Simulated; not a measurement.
# I2Nd, PBE: a self-consistent calculation at fixed positions

Program: an electronic-structure code (development build), plane waves with its own PAW datasets. The cell is a known structure type with other elements put in, then strained and with its atoms displaced. It was generated, and needn't be a real material.

## Input

Lengths are in Å, energies in eV and positions fractional. Keys for the starting density, mixing and convergence are left out.

```yaml
crystal:
  lattice:
    - [5.535045, -0.03507, 0.022154]
    - [-2.797894, 4.869675, -0.003426]
    - [0.015902, 0.006341, 4.011603]
  atoms:
    - { symbol: I, position: [0.249919, 0.651243, 0.53969] }
    - { symbol: I, position: [0.693963, 0.323503, 0.613402] }
    - { symbol: Nd, position: [0.080917, 0.037453, 0.94701] }
kpoints:
  mp_grid: { grid: [4, 4, 5], shift: [0.0, 0.0, 0.5] }
magnetization:
  spin_polarized: false
scf:
  occupations: { method: fermi_dirac }
  lower_state_search: "off"
hamiltonian:
  pseudopotentials: { kind: paw }
  xc: pbe
basis:
  ecutwfc: 420
```

## Result

- Free energy: -22355.8147 eV per cell, -7451.9382 eV per atom (its zero depends on the PAW datasets)
- Energy extrapolated to zero smearing: -22355.4453 eV per cell
- Valence electrons: 48
- k-points at the start of the run: 42
- Spin: not polarised

Electrons near each atom are the smooth valence density's integral over a sphere (radii in Å: I 1.40, Nd 1.40). The spheres may overlap, only waves up to 11 Å⁻¹ are summed, and the values aren't ionic charges.

| Atom | Electrons |
|---|---|
| I 1 | 15.22 |
| I 2 | 15.22 |
| Nd 3 | 11.50 |

Long-wave Fourier components of the smooth valence density, as its integral over the cell times exp(-iG·r), in electrons:

| h k l | d, Å | Re | Im |
|---|---|---|---|
| 0 1 0 | 4.852 | -4.24 | -3.46 |
| 1 -1 0 | 4.834 | -10.8 | -4.72 |
| 1 0 0 | 4.782 | 3.89 | -5.69 |
| 0 0 1 | 4.011 | -13.3 | 14.2 |
| 0 1 1 | 3.096 | 20.1 | -4.99 |
| 1 -1 1 | 3.095 | 23.8 | -6.47 |
| 0 1 -1 | 3.087 | 11.0 | -0.36 |
| 1 0 1 | 3.086 | 5.64 | -0.84 |
| 1 -1 -1 | 3.079 | 15.5 | 2.66 |
| 1 0 -1 | 3.061 | 10.9 | -0.01 |
| 1 -2 0 | 2.808 | 24.3 | 0.09 |
| 1 1 0 | 2.777 | 21.6 | 0.31 |
| 2 -1 0 | 2.767 | 18.4 | -0.31 |
| 0 2 0 | 2.426 | -3.24 | -3.52 |

This state isn't known to be the ground state.
